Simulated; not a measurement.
# Gd4Rb2Cu2S8, a composed functional: a self-consistent calculation at fixed positions

Program: an electronic-structure code (development build), plane waves with its own PAW datasets. The cell is strained, with displaced atoms. It was generated, and needn't be a real material.

## Input

Lengths are in Å, energies in eV and positions fractional. Keys for the starting density, mixing and convergence are left out.

```yaml
crystal:
  lattice:
    - [3.916694, 0.122332, -0.108616]
    - [1.748866, -7.04449, -0.043708]
    - [0.374842, 0.021363, -13.865134]
  atoms:
    - { symbol: Gd, position: [0.334972, 0.279101, 0.957336] }
    - { symbol: Gd, position: [0.693657, 0.76142, 0.423137] }
    - { symbol: Gd, position: [0.611958, 0.700309, 0.056857] }
    - { symbol: Gd, position: [0.40228, 0.262002, 0.546072] }
    - { symbol: Rb, position: [0.034796, 0.752634, 0.75644] }
    - { symbol: Rb, position: [0.875877, 0.248954, 0.266364] }
    - { symbol: Cu, position: [0.835867, 0.364063, 0.767633] }
    - { symbol: Cu, position: [0.191989, 0.667832, 0.26097] }
    - { symbol: S, position: [0.451127, 0.127316, 0.757482] }
    - { symbol: S, position: [0.494356, 0.857721, 0.269965] }
    - { symbol: S, position: [0.318073, 0.505826, 0.393907] }
    - { symbol: S, position: [0.788674, 0.487217, 0.881373] }
    - { symbol: S, position: [0.670583, 0.530233, 0.611837] }
    - { symbol: S, position: [0.2322, 0.467612, 0.099772] }
    - { symbol: S, position: [0.01073, 0.003119, 0.977232] }
    - { symbol: S, position: [0.978004, 0.969816, 0.499955] }
kpoints:
  mp_grid: { grid: [5, 3, 2], shift: [0.5, 0.5, 0.5] }
magnetization:
  spin_polarized: false
scf:
  occupations: { method: fermi_dirac }
  lower_state_search: "off"
hamiltonian:
  pseudopotentials: { kind: paw }
  xc: { exchange: { rpbe: 0.23, b88: 0.77 }, correlation: pbe }
basis:
  ecutwfc: 420
```

## Result

- Free energy: -64487.8715 eV per cell, -4030.4920 eV per atom (its zero depends on the PAW datasets)
- Energy extrapolated to zero smearing: -64486.2432 eV per cell
- Valence electrons: 176
- k-points at the start of the run: 15
- Spin: not polarised

Electrons near each atom are the smooth valence density's integral over a sphere (radii in Å: Gd 1.40, Rb 1.40, Cu 1.40, S 1.32). The spheres may overlap, only waves up to 11 Å⁻¹ are summed, and the values aren't ionic charges.

| Atom | Electrons |
|---|---|
| Gd 1 | 16.03 |
| Gd 2 | 16.18 |
| Gd 3 | 15.85 |
| Gd 4 | 15.81 |
| Rb 5 | 7.53 |
| Rb 6 | 7.50 |
| Cu 7 | 19.11 |
| Cu 8 | 18.96 |
| S 9 | 5.22 |
| S 10 | 5.69 |
| S 11 | 5.53 |
| S 12 | 6.15 |
| S 13 | 5.33 |
| S 14 | 5.58 |
| S 15 | 5.29 |
| S 16 | 5.46 |

Long-wave Fourier components of the smooth valence density, as its integral over the cell times exp(-iG·r), in electrons:

| h k l | d, Å | Re | Im |
|---|---|---|---|
| 0 0 1 | 13.849 | 0.70 | -2.98 |
| 0 1 0 | 7.096 | -31.7 | 2.56 |
| 0 0 2 | 6.925 | 1.92 | 14.1 |
| 0 1 -1 | 6.316 | -49.4 | -2.95 |
| 0 1 1 | 6.314 | 33.9 | -7.31 |
| 0 1 -2 | 4.957 | 14.7 | -8.85 |
| 0 1 2 | 4.955 | 10.3 | -6.04 |
| 0 0 3 | 4.617 | 5.44 | -4.46 |
| 0 1 -3 | 3.870 | -21.9 | 5.55 |
| 0 1 3 | 3.869 | 19.8 | 13.9 |
| 1 0 0 | 3.827 | -9.27 | 2.08 |
| 1 0 1 | 3.740 | -15.2 | 0.27 |
| 1 1 0 | 3.710 | -9.37 | 1.82 |
| 1 0 -1 | 3.639 | 20.4 | -10.4 |

This state isn't known to be the ground state.
